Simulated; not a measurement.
# P2, a composed functional: a self-consistent calculation at fixed positions

Program: an electronic-structure code (development build), plane waves with its own PAW datasets. The system is an isolated atom, molecule or cluster in a periodic box.

## Input

Lengths are in Å, energies in eV and positions fractional. Keys for the starting density, mixing and convergence are left out.

```yaml
crystal:
  lattice:
    - [13.351103, 0.0, 0.0]
    - [0.0, 13.203989, 0.0]
    - [0.0, 0.0, 10.47559]
  atoms:
    - { symbol: P, position: [0.544049, 0.749449, 0.835367] }
    - { symbol: P, position: [0.37076, 0.65247, 0.733166] }
kpoints:
  mp_grid: { grid: [1, 1, 1], shift: [0.0, 0.0, 0.0] }
magnetization:
  spin_polarized: false
scf:
  occupations: { method: gaussian, width: 0.0678 }
  lower_state_search: "off"
hamiltonian:
  pseudopotentials: { kind: paw }
  xc: { exchange: { rpw86: 0.24, slater: 0.76 }, correlation: pbesol }
basis:
  ecutwfc: 420
```

## Result

- Free energy: -1445.9833 eV per cell, -722.9916 eV per atom (its zero depends on the PAW datasets)
- Energy extrapolated to zero smearing: -1445.9833 eV per cell
- Valence electrons: 10
- k-points at the start of the run: 1
- Spin: not polarised

Electrons near each atom are the smooth valence density's integral over a sphere (radii in Å: P 1.39). The spheres may overlap, only waves up to 11 Å⁻¹ are summed, and the values aren't ionic charges.

| Atom | Electrons |
|---|---|
| P 1 | 3.67 |
| P 2 | 3.67 |

Long-wave Fourier components of the smooth valence density, as its integral over the cell times exp(-iG·r), in electrons:

| h k l | d, Å | Re | Im |
|---|---|---|---|
| 1 0 0 | 13.351 | -7.83 | -2.15 |
| 0 1 0 | 13.204 | -2.73 | 8.57 |
| 0 0 1 | 10.476 | 1.85 | 8.44 |
| 1 1 0 | 9.388 | 3.26 | -5.02 |
| 1 -1 0 | 9.388 | 0.35 | 8.62 |
| 1 0 1 | 8.242 | 0.30 | -5.67 |
| 1 0 -1 | 8.242 | -3.88 | 7.41 |
| 0 1 1 | 8.207 | -6.97 | -0.65 |
| 0 1 -1 | 8.207 | 7.41 | 4.28 |
| 1 1 1 | 6.991 | 3.13 | 1.18 |
| 1 1 -1 | 6.991 | -4.93 | -4.99 |
| 1 -1 1 | 6.991 | -6.66 | 1.74 |
| 1 -1 -1 | 6.991 | 7.93 | 1.40 |
| 2 0 0 | 6.676 | 3.29 | 1.95 |

This state isn't known to be the ground state.
